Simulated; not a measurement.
# TiN2Cl2, a composed functional: a self-consistent calculation at fixed positions

Program: an electronic-structure code (development build), plane waves with its own PAW datasets. The cell is a known structure type with other elements put in, at an estimated volume. It was generated, and needn't be a real material.

## Input

Lengths are in Å, energies in eV and positions fractional. Keys for the starting density, mixing and convergence are left out.

```yaml
crystal:
  lattice:
    - [3.9539874, 4.00753678, 0.0]
    - [3.9539874, -4.00753678, 0.0]
    - [0.0, 0.0, -3.82855591]
  atoms:
    - { symbol: Ti, position: [0.0, 0.0, 0.0], spin: 1.0 }
    - { symbol: "N", position: [0.25, 0.75, 0.0] }
    - { symbol: "N", position: [0.75, 0.25, 0.0] }
    - { symbol: Cl, position: [0.226, 0.226, 0.5] }
    - { symbol: Cl, position: [0.774, 0.774, 0.5] }
kpoints:
  mp_grid: { grid: [3, 3, 5], shift: [0, 0, 0] }
magnetization:
  spin_polarized: true
scf:
  occupations: { method: cold, width: 0.1731 }
hamiltonian:
  pseudopotentials: { kind: paw }
  xc:
    exchange: pbe
    correlation: pbe
    exx: [{ coeff: 0.301, omega: 0.854 }, { coeff: 0.065 }]
basis:
  ecutwfc: 420
```

## Result

- Free energy: -5423.8183 eV per cell, -1084.7637 eV per atom (its zero depends on the PAW datasets)
- Energy extrapolated to zero smearing: -5423.8183 eV per cell
- Valence electrons: 36
- k-points at the start of the run: 12
- Spin: collinear
- Total spin moment of the cell: about -4.0 μB

Electrons near each atom are the smooth valence density's integral over a sphere (radii in Å: Ti 1.40, N 1.02, Cl 1.28). The spheres may overlap, only waves up to 11 Å⁻¹ are summed, and the values aren't ionic charges. The spin moments are the program's own, from other spheres that don't overlap.

| Atom | Electrons | Spin moment, μB |
|---|---|---|
| Ti 1 | 10.85 | 0.54 |
| N 2 | 4.28 | -1.69 |
| N 3 | 4.28 | -1.69 |
| Cl 4 | 6.16 | -0.12 |
| Cl 5 | 6.16 | -0.12 |

Long-wave Fourier components of the smooth valence density, as its integral over the cell times exp(-iG·r), in electrons:

| h k l | d, Å | Re | Im |
|---|---|---|---|
| 0 1 0 | 5.629 | 11.6 | 0.00 |
| 1 0 0 | 5.629 | 11.6 | 0.00 |
| 1 -1 0 | 4.008 | 10.2 | 0.00 |
| 1 1 0 | 3.954 | 7.33 | 0.00 |
| 0 0 1 | 3.829 | 6.81 | 0.00 |
| 0 1 1 | 3.166 | 6.27 | 0.00 |
| 0 1 -1 | 3.166 | 6.31 | 0.00 |
| 1 0 1 | 3.166 | 6.27 | 0.00 |
| 1 0 -1 | 3.166 | 6.31 | 0.00 |
| 0 2 0 | 2.815 | -5.23 | 0.00 |
| 2 0 0 | 2.815 | -5.23 | 0.00 |
| 1 -1 1 | 2.768 | -5.46 | 0.00 |
| 1 -1 -1 | 2.768 | -5.46 | 0.00 |
| 1 1 1 | 2.751 | 18.5 | 0.00 |

This state isn't known to be the ground state.
